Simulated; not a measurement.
# Nb4Se4I4, r2SCAN: a self-consistent calculation at fixed positions

Program: an electronic-structure code (development build), plane waves with its own PAW datasets. The cell is strained, with displaced atoms. It was generated, and needn't be a real material.

## Input

Lengths are in Å, energies in eV and positions fractional. Keys for the starting density, mixing and convergence are left out.

```yaml
crystal:
  lattice:
    - [-0.028594, 5.11143, 5.236559]
    - [5.266443, -0.109856, 5.317821]
    - [5.199884, 5.126133, -0.043297]
  atoms:
    - { symbol: Nb, position: [0.384396, 0.409419, 0.412761] }
    - { symbol: Nb, position: [0.795086, 0.406929, 0.387047] }
    - { symbol: Nb, position: [0.394139, 0.403666, 0.805696] }
    - { symbol: Nb, position: [0.436725, 0.770492, 0.403492] }
    - { symbol: Se, position: [0.618394, 0.614798, 0.633914] }
    - { symbol: Se, position: [0.126132, 0.608613, 0.648162] }
    - { symbol: Se, position: [0.633338, 0.633056, 0.097598] }
    - { symbol: Se, position: [0.607022, 0.15058, 0.618338] }
    - { symbol: I, position: [0.120716, 0.135717, 0.116943] }
    - { symbol: I, position: [0.631865, 0.119063, 0.121102] }
    - { symbol: I, position: [0.147675, 0.117311, 0.608398] }
    - { symbol: I, position: [0.126486, 0.609425, 0.118661] }
kpoints:
  mp_grid: { grid: [3, 3, 3], shift: [0.5, 0.5, 0.5] }
magnetization:
  spin_polarized: false
scf:
  occupations: { method: fermi_dirac, width: 0.0357 }
  lower_state_search: "off"
hamiltonian:
  pseudopotentials: { kind: paw }
  xc: r2scan
basis:
  ecutwfc: 500
```

## Result

- Free energy: -70285.1624 eV per cell, -5857.0969 eV per atom (its zero depends on the PAW datasets)
- Energy extrapolated to zero smearing: -70285.1578 eV per cell
- Valence electrons: 184
- k-points at the start of the run: 14
- Spin: not polarised

Electrons near each atom are the smooth valence density's integral over a sphere (radii in Å: Nb 1.40, Se 1.40, I 1.40). The spheres may overlap, only waves up to 11 Å⁻¹ are summed, and the values aren't ionic charges.

| Atom | Electrons |
|---|---|
| Nb 1 | 11.83 |
| Nb 2 | 11.77 |
| Nb 3 | 12.01 |
| Nb 4 | 11.91 |
| Se 5 | 15.81 |
| Se 6 | 15.64 |
| Se 7 | 15.41 |
| Se 8 | 15.71 |
| I 9 | 15.21 |
| I 10 | 15.21 |
| I 11 | 15.22 |
| I 12 | 15.27 |

Long-wave Fourier components of the smooth valence density, as its integral over the cell times exp(-iG·r), in electrons:

| h k l | d, Å | Re | Im |
|---|---|---|---|
| 0 1 0 | 6.149 | -29.1 | -11.3 |
| 0 0 1 | 6.045 | -18.7 | -5.60 |
| 1 0 0 | 6.024 | -25.1 | -9.92 |
| 1 1 1 | 5.978 | -24.7 | 10.9 |
| 1 1 0 | 5.298 | 8.10 | 0.07 |
| 0 1 1 | 5.247 | 10.8 | -0.41 |
| 1 0 1 | 5.172 | 20.6 | -0.65 |
| 0 1 -1 | 3.745 | 4.44 | 6.18 |
| 1 2 1 | 3.741 | 5.13 | 0.60 |
| 1 -1 0 | 3.717 | 6.63 | 2.43 |
| 1 0 -1 | 3.715 | 3.12 | 5.51 |
| 2 1 1 | 3.658 | 3.08 | -2.56 |
| 1 1 2 | 3.650 | 3.54 | -2.68 |
| 1 2 0 | 3.217 | 9.85 | -10.5 |

This state isn't known to be the ground state.
